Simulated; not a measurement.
# Bi4Pd2O8, a composed functional: a self-consistent calculation at fixed positions

Program: an electronic-structure code (development build), plane waves with its own PAW datasets. The cell is disordered. It was generated, and needn't be a real material.

## Input

Lengths are in Å, energies in eV and positions fractional. Keys for the starting density, mixing and convergence are left out.

```yaml
crystal:
  lattice:
    - [5.831158, 1.07704, -0.194337]
    - [0.551889, 6.42504, 0.097601]
    - [0.105841, 0.300766, 6.140584]
  atoms:
    - { symbol: Bi, position: [0.360726, 0.613599, 0.802899] }
    - { symbol: Bi, position: [0.53606, 0.589068, 0.314797] }
    - { symbol: Bi, position: [0.398756, 0.085702, 0.822164] }
    - { symbol: Bi, position: [0.760128, 0.096715, 0.39773] }
    - { symbol: Pd, position: [0.02628, 0.626152, 0.417959] }
    - { symbol: Pd, position: [0.976712, 0.348372, 0.058049] }
    - { symbol: O, position: [0.668693, 0.776562, 0.62518] }
    - { symbol: O, position: [0.213821, 0.869842, 0.101715] }
    - { symbol: O, position: [0.702592, 0.860655, 0.096863] }
    - { symbol: O, position: [0.030443, 0.270136, 0.598028] }
    - { symbol: O, position: [0.204868, 0.951458, 0.470121] }
    - { symbol: O, position: [0.375823, 0.062701, 0.235339] }
    - { symbol: O, position: [0.710731, 0.289241, 0.76824] }
    - { symbol: O, position: [0.334156, 0.284607, 0.44733] }
kpoints:
  mp_grid: { grid: [3, 3, 3], shift: [0.0, 0.0, 0.0] }
magnetization:
  spin_polarized: false
scf:
  occupations: { method: fermi_dirac }
  lower_state_search: "off"
hamiltonian:
  pseudopotentials: { kind: paw }
  xc: { exchange: { slater: 0.79, pbe: 0.21 }, correlation: lda }
basis:
  ecutwfc: 420
```

## Result

- Free energy: -66903.3054 eV per cell, -4778.8075 eV per atom (its zero depends on the PAW datasets)
- Energy extrapolated to zero smearing: -66903.1564 eV per cell
- Valence electrons: 144
- k-points at the start of the run: 14
- Spin: not polarised

Electrons near each atom are the smooth valence density's integral over a sphere (radii in Å: Bi 1.40, Pd 1.40, O 0.95). The spheres may overlap, only waves up to 11 Å⁻¹ are summed, and the values aren't ionic charges.

| Atom | Electrons |
|---|---|
| Bi 1 | 12.62 |
| Bi 2 | 12.62 |
| Bi 3 | 12.56 |
| Bi 4 | 12.56 |
| Pd 5 | 16.97 |
| Pd 6 | 16.93 |
| O 7 | 5.42 |
| O 8 | 5.37 |
| O 9 | 5.39 |
| O 10 | 5.31 |
| O 11 | 5.33 |
| O 12 | 5.30 |
| O 13 | 5.39 |
| O 14 | 5.39 |

Long-wave Fourier components of the smooth valence density, as its integral over the cell times exp(-iG·r), in electrons:

| h k l | d, Å | Re | Im |
|---|---|---|---|
| 0 1 0 | 6.205 | -4.04 | -3.26 |
| 0 0 1 | 6.134 | -13.3 | -11.7 |
| 1 0 0 | 5.720 | -1.35 | -6.70 |
| 1 1 0 | 4.904 | -8.22 | -9.90 |
| 0 1 1 | 4.522 | 7.44 | -6.81 |
| 1 0 -1 | 4.237 | -10.6 | 9.20 |
| 0 1 -1 | 4.218 | -5.19 | -9.06 |
| 1 0 1 | 4.132 | 3.68 | -15.8 |
| 1 1 1 | 3.894 | -1.76 | -16.6 |
| 1 1 -1 | 3.769 | -3.24 | -21.2 |
| 1 -1 0 | 3.740 | -17.4 | 8.61 |
| 1 -1 -1 | 3.279 | -5.31 | 7.30 |
| 1 -1 1 | 3.113 | -10.0 | 5.93 |
| 0 2 0 | 3.102 | -3.73 | -15.6 |

This state isn't known to be the ground state.
